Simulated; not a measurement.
# HCl2Na, PBE: a self-consistent calculation at fixed positions

Program: an electronic-structure code (development build), plane waves with its own PAW datasets. The cell is a known structure type with other elements put in, then strained and with its atoms displaced. It was generated, and needn't be a real material.

## Input

Lengths are in Å, energies in eV and positions fractional. Keys for the starting density, mixing and convergence are left out.

```yaml
crystal:
  lattice:
    - [1.978754, 3.533108, -0.019874]
    - [-2.088696, 3.596584, -0.109043]
    - [0.154289, -2.474758, 5.297949]
  atoms:
    - { symbol: H, position: [0.47995, 0.541109, 0.538059] }
    - { symbol: Cl, position: [0.41169, 0.416264, 0.258565] }
    - { symbol: Cl, position: [0.580849, 0.604332, 0.770729] }
    - { symbol: Na, position: [0.981621, 0.999654, 0.011249] }
kpoints:
  mp_grid: { grid: [5, 5, 4], shift: [0.5, 0.5, 0.0] }
magnetization:
  spin_polarized: false
scf:
  occupations: { method: fermi_dirac }
  lower_state_search: "off"
hamiltonian:
  pseudopotentials: { kind: paw }
  xc: pbe
basis:
  ecutwfc: 420
```

## Result

- Free energy: -3664.5064 eV per cell, -916.1266 eV per atom (its zero depends on the PAW datasets)
- Energy extrapolated to zero smearing: -3664.5064 eV per cell
- Valence electrons: 24
- k-points at the start of the run: 51
- Spin: not polarised

Electrons near each atom are the smooth valence density's integral over a sphere (radii in Å: H 0.66, Cl 1.28, Na 1.40). The spheres may overlap, only waves up to 11 Å⁻¹ are summed, and the values aren't ionic charges.

| Atom | Electrons |
|---|---|
| H 1 | 0.99 |
| Cl 2 | 6.41 |
| Cl 3 | 6.55 |
| Na 4 | 8.38 |

Long-wave Fourier components of the smooth valence density, as its integral over the cell times exp(-iG·r), in electrons:

| h k l | d, Å | Re | Im |
|---|---|---|---|
| 0 0 1 | 5.249 | 7.52 | -0.49 |
| 1 1 -1 | 3.501 | -1.26 | 0.91 |
| 0 1 0 | 3.445 | -0.56 | 0.60 |
| 1 0 0 | 3.417 | -0.86 | 0.53 |
| 0 1 -1 | 3.327 | 11.8 | 0.58 |
| 1 1 0 | 3.203 | 10.7 | 0.62 |
| 1 0 -1 | 3.164 | 10.8 | 1.84 |
| 1 1 -2 | 2.689 | 3.68 | 1.41 |
| 1 0 1 | 2.635 | 3.71 | 0.40 |
| 0 0 2 | 2.624 | 0.95 | -0.05 |
| 0 1 1 | 2.576 | 3.45 | -0.17 |
| 0 1 -2 | 2.432 | 9.81 | 1.22 |
| 1 1 1 | 2.318 | 9.47 | -0.06 |
| 1 0 -2 | 2.314 | 9.17 | 2.01 |

This state isn't known to be the ground state.
